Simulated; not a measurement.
# Re2Au2Sb2, r2SCAN with spin-orbit coupling: a self-consistent calculation at fixed positions

Program: an electronic-structure code (development build), plane waves with its own PAW datasets. The cell is a known structure type with other elements put in, then strained and with its atoms displaced. It was generated, and needn't be a real material.

## Input

Lengths are in Å, energies in eV and positions fractional. Keys for the starting density, mixing and convergence are left out.

```yaml
crystal:
  lattice:
    - [4.451479, -0.033213, 0.104822]
    - [-2.254503, 3.608771, -0.05211]
    - [0.188242, 0.000623, 7.528713]
  atoms:
    - { symbol: Re, position: [0.012034, 0.039234, 0.245172], spin: 2, spin_axis: [0.9997, -0.00746, 0.02354] }
    - { symbol: Re, position: [0.013532, 0.986578, 0.75129], spin: 2, spin_axis: [0.9997, -0.00746, 0.02354] }
    - { symbol: Au, position: [0.300071, 0.63177, 0.042367] }
    - { symbol: Au, position: [0.687554, 0.342162, 0.554208] }
    - { symbol: Sb, position: [0.314232, 0.639353, 0.485461] }
    - { symbol: Sb, position: [0.663073, 0.330987, 0.975869] }
kpoints:
  mp_grid: { grid: [5, 5, 3], shift: [0.0, 0.5, 0.0] }
magnetization:
  noncollinear: true
  spin_orbit: true
scf:
  occupations: { method: gaussian, width: 0.0377 }
hamiltonian:
  pseudopotentials: { kind: paw_fr }
  xc: r2scan
basis:
  ecutwfc: 500
```

## Result

- Free energy: -60958.2858 eV per cell, -10159.7143 eV per atom (its zero depends on the PAW datasets)
- Energy extrapolated to zero smearing: -60958.2843 eV per cell
- Valence electrons: 98
- k-points at the start of the run: 75
- Spin: spinor wavefunctions
- Total spin moment of the cell: about (4.7, 0.0, 0.1) μB

Electrons near each atom are the smooth valence density's integral over a sphere (radii in Å: Re 1.40, Au 1.40, Sb 1.40). The spheres may overlap, only waves up to 11 Å⁻¹ are summed, and the values aren't ionic charges. The spin moments are the program's own, under a smooth weight round each atom that overlaps its neighbours', so an atom can show some of a neighbour's spin and they needn't add up to the total.

| Atom | Electrons | Spin moment (x, y, z), μB |
|---|---|---|
| Re 1 | 13.31 | 1.77, -0.01, 0.05 |
| Re 2 | 13.33 | 1.52, -0.01, 0.04 |
| Au 3 | 18.23 | 0.06, 0.00, 0.00 |
| Au 4 | 18.23 | 0.06, 0.00, 0.00 |
| Sb 5 | 13.39 | -0.01, 0.00, 0.00 |
| Sb 6 | 13.37 | 0.00, 0.00, 0.00 |

Long-wave Fourier components of the smooth valence density, as its integral over the cell times exp(-iG·r), in electrons:

| h k l | d, Å | Re | Im |
|---|---|---|---|
| 0 0 1 | 7.522 | 0.80 | 2.06 |
| 1 -1 0 | 3.808 | -4.62 | 0.86 |
| 0 0 2 | 3.761 | 22.6 | -11.1 |
| 1 0 0 | 3.755 | 0.99 | -2.70 |
| 0 1 0 | 3.592 | -8.76 | -4.01 |
| 1 -1 1 | 3.455 | 12.7 | 2.91 |
| 1 0 1 | 3.417 | -9.31 | -7.03 |
| 1 -1 -1 | 3.342 | -10.9 | 4.94 |
| 1 0 -1 | 3.306 | 9.01 | -4.91 |
| 0 1 1 | 3.242 | 4.92 | 3.43 |
| 0 1 -1 | 3.240 | -4.70 | 3.29 |
| 1 -1 2 | 2.733 | -31.2 | 5.79 |
| 1 0 2 | 2.714 | -27.4 | 1.43 |
| 1 -1 -2 | 2.622 | -29.8 | -2.58 |

This state isn't known to be the ground state.
